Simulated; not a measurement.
# S4Ta2, PBE: a self-consistent calculation at fixed positions

Program: an electronic-structure code (development build), plane waves with its own PAW datasets. The cell is disordered. It was generated, and needn't be a real material.

## Input

Lengths are in Å, energies in eV and positions fractional. Keys for the starting density, mixing and convergence are left out.

```yaml
crystal:
  lattice:
    - [5.286045, -0.220955, 1.098909]
    - [-0.104009, 6.147931, -0.569136]
    - [-0.080865, -0.669874, 5.658812]
  atoms:
    - { symbol: S, position: [0.073657, 0.568919, 0.686445] }
    - { symbol: S, position: [0.511813, 0.285823, 0.514027] }
    - { symbol: S, position: [0.719911, 0.889177, 0.898973] }
    - { symbol: S, position: [0.647279, 0.340747, 0.959007] }
    - { symbol: Ta, position: [0.587293, 0.760848, 0.402704] }
    - { symbol: Ta, position: [0.166933, 0.042706, 0.149068] }
kpoints:
  mp_grid: { grid: [4, 3, 4], shift: [0.0, 0.5, 0.5] }
magnetization:
  spin_polarized: false
scf:
  occupations: { method: fermi_dirac }
  lower_state_search: "off"
hamiltonian:
  pseudopotentials: { kind: paw }
  xc: pbe
basis:
  ecutwfc: 420
```

## Result

- Free energy: -23462.9428 eV per cell, -3910.4905 eV per atom (its zero depends on the PAW datasets)
- Energy extrapolated to zero smearing: -23462.7910 eV per cell
- Valence electrons: 50
- k-points at the start of the run: 24
- Spin: not polarised

Electrons near each atom are the smooth valence density's integral over a sphere (radii in Å: S 1.32, Ta 1.40). The spheres may overlap, only waves up to 11 Å⁻¹ are summed, and the values aren't ionic charges.

| Atom | Electrons |
|---|---|
| S 1 | 4.88 |
| S 2 | 4.92 |
| S 3 | 4.99 |
| S 4 | 4.90 |
| Ta 5 | 10.45 |
| Ta 6 | 10.47 |

Long-wave Fourier components of the smooth valence density, as its integral over the cell times exp(-iG·r), in electrons:

| h k l | d, Å | Re | Im |
|---|---|---|---|
| 0 1 0 | 6.035 | 6.40 | 4.07 |
| 0 0 1 | 5.481 | -0.52 | -5.31 |
| 1 0 0 | 5.298 | -7.57 | 2.95 |
| 0 1 -1 | 4.528 | 5.92 | 2.97 |
| 1 0 1 | 4.211 | 3.24 | 1.06 |
| 1 -1 0 | 4.057 | 7.04 | -2.35 |
| 1 1 0 | 3.910 | -2.97 | -5.57 |
| 1 -1 1 | 3.792 | 0.03 | -15.5 |
| 0 1 1 | 3.709 | 7.55 | -14.3 |
| 1 0 -1 | 3.505 | 11.2 | -3.93 |
| 1 1 1 | 3.192 | -6.85 | -2.50 |
| 1 1 -1 | 3.175 | 16.7 | 0.01 |
| 0 2 0 | 3.018 | -2.01 | 1.71 |
| 1 -1 -1 | 2.905 | 2.08 | 1.68 |

This state isn't known to be the ground state.
